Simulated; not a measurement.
# MgCa3, r2SCANh: a self-consistent calculation at fixed positions

Program: an electronic-structure code (development build), plane waves with its own PAW datasets. The cell is a known structure type with other elements put in, at an estimated volume. It was generated, and needn't be a real material.

## Input

Lengths are in Å, energies in eV and positions fractional. Keys for the starting density, mixing and convergence are left out.

```yaml
crystal:
  lattice:
    - [0.0, 5.065268, 0.0]
    - [5.065268, 0.0, 0.0]
    - [2.532634, 2.532634, -4.907516]
  atoms:
    - { symbol: Mg, position: [0.0, 0.0, 0.0] }
    - { symbol: Ca, position: [0.5, 0.5, 0.0] }
    - { symbol: Ca, position: [0.25, 0.75, 0.5] }
    - { symbol: Ca, position: [0.75, 0.25, 0.5] }
kpoints:
  mp_grid: { grid: [3, 3, 2], shift: [0, 0, 0] }
magnetization:
  spin_polarized: false
scf:
  occupations: { method: fermi_dirac }
hamiltonian:
  pseudopotentials: { kind: paw }
  xc: r2scanh
basis:
  ecutwfc: 500
```

## Result

The hybrid ran on the mesh above. Its free energy and density were then corrected to a 4×4×4 mesh, by adding the change that an r2SCAN run showed between the two meshes.

- Free energy: -7390.7918 eV per cell, -1847.6980 eV per atom (its zero depends on the PAW datasets)
- Valence electrons: 40
- k-points at the start of the run: 8
- Spin: not polarised

Electrons near each atom are the smooth valence density's integral over a sphere (radii in Å: Mg 1.40, Ca 1.40). The spheres may overlap, only waves up to 11 Å⁻¹ are summed, and the values aren't ionic charges.

| Atom | Electrons |
|---|---|
| Mg 1 | 8.84 |
| Ca 2 | 8.40 |
| Ca 3 | 8.40 |
| Ca 4 | 8.40 |

Long-wave Fourier components of the smooth valence density, as its integral over the cell times exp(-iG·r), in electrons:

| h k l | d, Å | Re | Im |
|---|---|---|---|
| 0 0 1 | 4.907 | 0.89 | 0.00 |
| 0 1 0 | 4.501 | 1.07 | 0.00 |
| 0 1 1 | 4.501 | 1.06 | 0.00 |
| 1 0 0 | 4.501 | 1.07 | 0.00 |
| 1 0 1 | 4.501 | 1.06 | 0.00 |
| 1 1 1 | 3.582 | 1.32 | 0.00 |
| 1 -1 0 | 3.582 | 1.34 | 0.00 |
| 1 1 0 | 2.893 | 22.9 | 0.00 |
| 1 1 2 | 2.893 | 22.9 | 0.00 |
| 1 -1 1 | 2.893 | 22.9 | 0.00 |
| 1 -1 -1 | 2.893 | 22.9 | 0.00 |
| 0 1 2 | 2.748 | 1.57 | 0.00 |
| 0 1 -1 | 2.748 | 1.55 | 0.00 |
| 1 0 2 | 2.748 | 1.57 | 0.00 |

This state isn't known to be the ground state.
